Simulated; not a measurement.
# O24Nb4La4Ba8, a composed functional: a self-consistent calculation at fixed positions

Program: an electronic-structure code (development build), plane waves with its own PAW datasets. The cell is a slab in vacuum. It was generated, and needn't be a real material.

## Input

Lengths are in Å, energies in eV and positions fractional. Keys for the starting density, mixing and convergence are left out.

```yaml
crystal:
  lattice:
    - [6.098448, 0.0, 0.0]
    - [0.020508, 6.106682, 0.0]
    - [0.0, 0.0, 24.885485]
  atoms:
    - { symbol: O, position: [0.107528, 0.678016, 0.057785] }
    - { symbol: O, position: [0.631364, 0.200594, 0.235029] }
    - { symbol: O, position: [0.117383, 0.679461, 0.416331] }
    - { symbol: O, position: [0.617567, 0.2255, 0.590611] }
    - { symbol: O, position: [0.611196, 0.052885, 0.030238] }
    - { symbol: O, position: [0.100618, 0.557495, 0.209606] }
    - { symbol: O, position: [0.575467, 0.0509, 0.385244] }
    - { symbol: O, position: [0.088385, 0.548439, 0.558069] }
    - { symbol: Nb, position: [0.870955, 0.865431, 0.05005] }
    - { symbol: Nb, position: [0.372038, 0.368002, 0.21994] }
    - { symbol: Nb, position: [0.850824, 0.857498, 0.395803] }
    - { symbol: Nb, position: [0.332272, 0.367458, 0.570606] }
    - { symbol: La, position: [0.366154, 0.376787, 0.049522] }
    - { symbol: La, position: [0.865468, 0.889485, 0.22646] }
    - { symbol: La, position: [0.373715, 0.359207, 0.399544] }
    - { symbol: La, position: [0.841045, 0.859793, 0.575033] }
    - { symbol: Ba, position: [0.849465, 0.363516, 0.13238] }
    - { symbol: Ba, position: [0.334507, 0.873427, 0.308873] }
    - { symbol: Ba, position: [0.856076, 0.352762, 0.486168] }
    - { symbol: Ba, position: [0.341589, 0.863322, 0.658277] }
    - { symbol: Ba, position: [0.343065, 0.871858, 0.136454] }
    - { symbol: Ba, position: [0.864814, 0.371507, 0.31152] }
    - { symbol: Ba, position: [0.339319, 0.884202, 0.488896] }
    - { symbol: Ba, position: [0.867567, 0.353131, 0.662689] }
    - { symbol: O, position: [0.836495, 0.851085, 0.129922] }
    - { symbol: O, position: [0.327942, 0.36331, 0.303583] }
    - { symbol: O, position: [0.81972, 0.871202, 0.477555] }
    - { symbol: O, position: [0.323498, 0.365524, 0.653432] }
    - { symbol: O, position: [0.639979, 0.608732, 0.050657] }
    - { symbol: O, position: [0.156363, 0.118391, 0.233157] }
    - { symbol: O, position: [0.648266, 0.635053, 0.402266] }
    - { symbol: O, position: [0.145217, 0.126931, 0.580412] }
    - { symbol: O, position: [0.409287, 0.354482, 0.142294] }
    - { symbol: O, position: [0.889143, 0.873496, 0.317835] }
    - { symbol: O, position: [0.403485, 0.363054, 0.498846] }
    - { symbol: O, position: [0.898568, 0.868012, 0.666036] }
    - { symbol: O, position: [0.070695, 0.115996, 0.040017] }
    - { symbol: O, position: [0.556879, 0.623281, 0.218265] }
    - { symbol: O, position: [0.083695, 0.102767, 0.391829] }
    - { symbol: O, position: [0.586236, 0.644436, 0.565406] }
kpoints:
  mp_grid: { grid: [3, 3, 1], shift: [0.0, 0.5, 0.0] }
magnetization:
  spin_polarized: false
scf:
  occupations: { method: fermi_dirac }
  lower_state_search: "off"
hamiltonian:
  pseudopotentials: { kind: paw }
  xc: { exchange: r2scan, correlation: pbesol }
basis:
  ecutwfc: 500
```

## Result

- Free energy: -104917.6642 eV per cell, -2622.9416 eV per atom (its zero depends on the PAW datasets)
- Energy extrapolated to zero smearing: -104917.6641 eV per cell
- Valence electrons: 320
- k-points at the start of the run: 5
- Spin: not polarised

Electrons near each atom are the smooth valence density's integral over a sphere (radii in Å: O 0.95, Nb 1.40, La 1.40, Ba 1.40). The spheres may overlap, only waves up to 11 Å⁻¹ are summed, and the values aren't ionic charges.

| Atom | Electrons |
|---|---|
| O 1 | 5.81 |
| O 2 | 5.80 |
| O 3 | 5.73 |
| O 4 | 5.74 |
| O 5 | 5.65 |
| O 6 | 5.72 |
| O 7 | 5.76 |
| O 8 | 5.82 |
| Nb 9 | 11.83 |
| Nb 10 | 12.01 |
| Nb 11 | 12.00 |
| Nb 12 | 12.35 |
| La 13 | 8.30 |
| La 14 | 8.36 |
| La 15 | 8.32 |
| La 16 | 8.53 |
| Ba 17 | 7.35 |
| Ba 18 | 7.37 |
| Ba 19 | 7.34 |
| Ba 20 | 7.31 |
| Ba 21 | 7.33 |
| Ba 22 | 7.34 |
| Ba 23 | 7.35 |
| Ba 24 | 7.34 |
| O 25 | 5.72 |
| O 26 | 5.71 |
| O 27 | 5.72 |
| O 28 | 5.65 |
| O 29 | 5.73 |
| O 30 | 5.78 |
| O 31 | 5.82 |
| O 32 | 5.80 |
| O 33 | 5.80 |
| O 34 | 5.80 |
| O 35 | 5.83 |
| O 36 | 5.62 |
| O 37 | 5.70 |
| O 38 | 5.76 |
| O 39 | 5.73 |
| O 40 | 5.77 |

Long-wave Fourier components of the smooth valence density, as its integral over the cell times exp(-iG·r), in electrons:

| h k l | d, Å | Re | Im |
|---|---|---|---|
| 0 0 1 | 24.886 | -66.6 | -96.8 |
| 0 0 2 | 12.443 | 27.2 | -65.6 |
| 0 0 3 | 8.295 | 16.6 | -0.61 |
| 0 0 4 | 6.221 | -13.1 | -20.9 |
| 0 1 0 | 6.107 | 1.16 | -1.48 |
| 1 0 0 | 6.098 | 2.32 | -1.01 |
| 0 1 1 | 5.931 | 5.54 | 2.46 |
| 0 1 -1 | 5.931 | 0.54 | 6.52 |
| 1 0 1 | 5.923 | 2.50 | 7.30 |
| 1 0 -1 | 5.923 | -0.96 | 3.51 |
| 0 1 2 | 5.482 | -5.50 | 24.3 |
| 0 1 -2 | 5.482 | 10.8 | -2.78 |
| 1 0 2 | 5.476 | -5.11 | 11.0 |
| 1 0 -2 | 5.476 | 9.18 | 4.60 |

This state isn't known to be the ground state.
